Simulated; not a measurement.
# W8Sb16, BLYP: a self-consistent calculation at fixed positions

Program: an electronic-structure code (development build), plane waves with its own PAW datasets. The cell is a slab in vacuum. It was generated, and needn't be a real material.

## Input

Lengths are in Å, energies in eV and positions fractional. Keys for the starting density, mixing and convergence are left out.

```yaml
crystal:
  lattice:
    - [5.661316, 0.0, 0.0]
    - [1.22717, -3.54122, 0.0]
    - [0.0, 0.0, 39.786712]
  atoms:
    - { symbol: W, position: [0.125795, 0.944909, 0.044367] }
    - { symbol: W, position: [0.353192, 0.820241, 0.131312] }
    - { symbol: W, position: [0.592351, 0.702056, 0.220148] }
    - { symbol: W, position: [0.82636, 0.561797, 0.308023] }
    - { symbol: W, position: [0.078927, 0.438132, 0.398222] }
    - { symbol: W, position: [0.310693, 0.300326, 0.485437] }
    - { symbol: W, position: [0.560476, 0.167428, 0.574387] }
    - { symbol: W, position: [0.782788, 0.072972, 0.660623] }
    - { symbol: Sb, position: [0.535849, 0.231029, 0.072706] }
    - { symbol: Sb, position: [0.754158, 0.111475, 0.161561] }
    - { symbol: Sb, position: [0.015085, 0.955166, 0.249995] }
    - { symbol: Sb, position: [0.242907, 0.85304, 0.339871] }
    - { symbol: Sb, position: [0.484711, 0.723943, 0.426127] }
    - { symbol: Sb, position: [0.7359, 0.590649, 0.513753] }
    - { symbol: Sb, position: [0.971981, 0.481371, 0.602882] }
    - { symbol: Sb, position: [0.206962, 0.341277, 0.692003] }
    - { symbol: Sb, position: [0.703077, 0.651815, 0.014324] }
    - { symbol: Sb, position: [0.935591, 0.523424, 0.103638] }
    - { symbol: Sb, position: [0.177501, 0.38633, 0.192921] }
    - { symbol: Sb, position: [0.430514, 0.257762, 0.279087] }
    - { symbol: Sb, position: [0.663034, 0.154188, 0.367653] }
    - { symbol: Sb, position: [0.884778, 0.026682, 0.455935] }
    - { symbol: Sb, position: [0.138822, 0.911358, 0.544904] }
    - { symbol: Sb, position: [0.37866, 0.774085, 0.632711] }
kpoints:
  mp_grid: { grid: [4, 5, 1], shift: [0.0, 0.0, 0.0] }
magnetization:
  spin_polarized: false
scf:
  occupations: { method: fermi_dirac }
  lower_state_search: "off"
hamiltonian:
  pseudopotentials: { kind: paw }
  xc: blyp
basis:
  ecutwfc: 420
```

## Result

- Free energy: -187266.5963 eV per cell, -7802.7748 eV per atom (its zero depends on the PAW datasets)
- Energy extrapolated to zero smearing: -187266.2064 eV per cell
- Valence electrons: 352
- k-points at the start of the run: 11
- Spin: not polarised

Electrons near each atom are the smooth valence density's integral over a sphere (radii in Å: W 1.40, Sb 1.40). The spheres may overlap, only waves up to 11 Å⁻¹ are summed, and the values aren't ionic charges.

| Atom | Electrons |
|---|---|
| W 1 | 11.95 |
| W 2 | 12.04 |
| W 3 | 12.06 |
| W 4 | 12.05 |
| W 5 | 12.07 |
| W 6 | 12.03 |
| W 7 | 12.04 |
| W 8 | 11.96 |
| Sb 9 | 13.11 |
| Sb 10 | 13.12 |
| Sb 11 | 13.12 |
| Sb 12 | 13.10 |
| Sb 13 | 13.13 |
| Sb 14 | 13.12 |
| Sb 15 | 13.12 |
| Sb 16 | 12.95 |
| Sb 17 | 12.97 |
| Sb 18 | 13.10 |
| Sb 19 | 13.12 |
| Sb 20 | 13.12 |
| Sb 21 | 13.12 |
| Sb 22 | 13.13 |
| Sb 23 | 13.12 |
| Sb 24 | 13.11 |

Long-wave Fourier components of the smooth valence density, as its integral over the cell times exp(-iG·r), in electrons:

| h k l | d, Å | Re | Im |
|---|---|---|---|
| 0 0 1 | 39.787 | -76.1 | -101 |
| 0 0 2 | 19.893 | 20.8 | -72.4 |
| 0 0 3 | 13.262 | 17.5 | -6.81 |
| 0 0 4 | 9.947 | -16.8 | -9.78 |
| 0 0 5 | 7.957 | -1.22 | -30.8 |
| 0 0 6 | 6.631 | 9.70 | -10.6 |
| 0 0 7 | 5.684 | -4.13 | -0.32 |
| 1 0 0 | 5.349 | 1.50 | 2.65 |
| 1 0 1 | 5.301 | 4.24 | 12.5 |
| 1 0 -1 | 5.301 | -9.86 | 4.21 |
| 1 0 2 | 5.166 | -4.60 | 11.0 |
| 1 0 -2 | 5.166 | 0.53 | 19.2 |
| 0 0 8 | 4.973 | -4.31 | -11.2 |
| 1 0 3 | 4.961 | -2.75 | 0.48 |

This state isn't known to be the ground state.
